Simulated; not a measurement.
# Si4Cl8In2, r2SCAN: a self-consistent calculation at fixed positions

Program: an electronic-structure code (development build), plane waves with its own PAW datasets. The cell is a known structure type with other elements put in, then strained and with its atoms displaced. It was generated, and needn't be a real material.

## Input

Lengths are in Å, energies in eV and positions fractional. Keys for the starting density, mixing and convergence are left out.

```yaml
crystal:
  lattice:
    - [3.976542, -0.026215, 0.108781]
    - [-0.077104, 11.725525, 0.173891]
    - [-0.110144, 0.106342, 6.801059]
  atoms:
    - { symbol: Si, position: [0.513614, 0.179539, 0.394104] }
    - { symbol: Si, position: [0.504945, 0.668848, 0.095932] }
    - { symbol: Si, position: [0.468168, 0.811257, 0.580406] }
    - { symbol: Si, position: [0.530511, 0.324574, 0.869702] }
    - { symbol: Cl, position: [0.002325, 0.215246, 0.096516] }
    - { symbol: Cl, position: [0.978912, 0.710255, 0.36681] }
    - { symbol: Cl, position: [0.989425, 0.806824, 0.869292] }
    - { symbol: Cl, position: [0.027825, 0.298009, 0.602247] }
    - { symbol: In, position: [0.990467, 0.991548, 0.99496] }
    - { symbol: In, position: [0.978838, 0.497065, 0.495189] }
    - { symbol: Cl, position: [0.381, 0.961447, 0.278629] }
    - { symbol: Cl, position: [0.513511, 0.45335, 0.261959] }
    - { symbol: Cl, position: [0.605626, 0.038582, 0.768514] }
    - { symbol: Cl, position: [0.425642, 0.551455, 0.725179] }
kpoints:
  mp_grid: { grid: [5, 2, 3], shift: [0.0, 0.5, 0.5] }
magnetization:
  spin_polarized: false
scf:
  occupations: { method: fermi_dirac }
  lower_state_search: "off"
hamiltonian:
  pseudopotentials: { kind: paw }
  xc: r2scan
basis:
  ecutwfc: 500
```

## Result

- Free energy: -22445.7782 eV per cell, -1603.2699 eV per atom (its zero depends on the PAW datasets)
- Energy extrapolated to zero smearing: -22445.6096 eV per cell
- Valence electrons: 98
- k-points at the start of the run: 15
- Spin: not polarised

Electrons near each atom are the smooth valence density's integral over a sphere (radii in Å: Si 1.40, Cl 1.28, In 1.40). The spheres may overlap, only waves up to 11 Å⁻¹ are summed, and the values aren't ionic charges.

| Atom | Electrons |
|---|---|
| Si 1 | 2.63 |
| Si 2 | 2.66 |
| Si 3 | 2.67 |
| Si 4 | 2.66 |
| Cl 5 | 6.18 |
| Cl 6 | 6.22 |
| Cl 7 | 6.28 |
| Cl 8 | 6.26 |
| In 9 | 11.63 |
| In 10 | 11.52 |
| Cl 11 | 6.22 |
| Cl 12 | 6.24 |
| Cl 13 | 6.32 |
| Cl 14 | 6.24 |

Long-wave Fourier components of the smooth valence density, as its integral over the cell times exp(-iG·r), in electrons:

| h k l | d, Å | Re | Im |
|---|---|---|---|
| 0 1 0 | 11.721 | -0.12 | 0.46 |
| 0 0 1 | 6.799 | -2.01 | 0.22 |
| 0 1 1 | 5.961 | 23.6 | 1.19 |
| 0 2 0 | 5.860 | 15.2 | 2.72 |
| 0 1 -1 | 5.804 | 23.7 | -1.30 |
| 0 2 1 | 4.508 | -1.36 | 0.03 |
| 0 2 -1 | 4.373 | -0.28 | -0.54 |
| 1 0 0 | 3.978 | 13.9 | 0.02 |
| 0 3 0 | 3.907 | 1.32 | 2.05 |
| 1 -1 0 | 3.782 | 0.73 | 0.33 |
| 1 1 0 | 3.752 | 3.00 | 0.90 |
| 1 0 1 | 3.450 | -0.96 | 1.32 |
| 0 3 1 | 3.433 | 10.7 | 2.20 |
| 1 0 -1 | 3.416 | 4.02 | 0.95 |

This state isn't known to be the ground state.
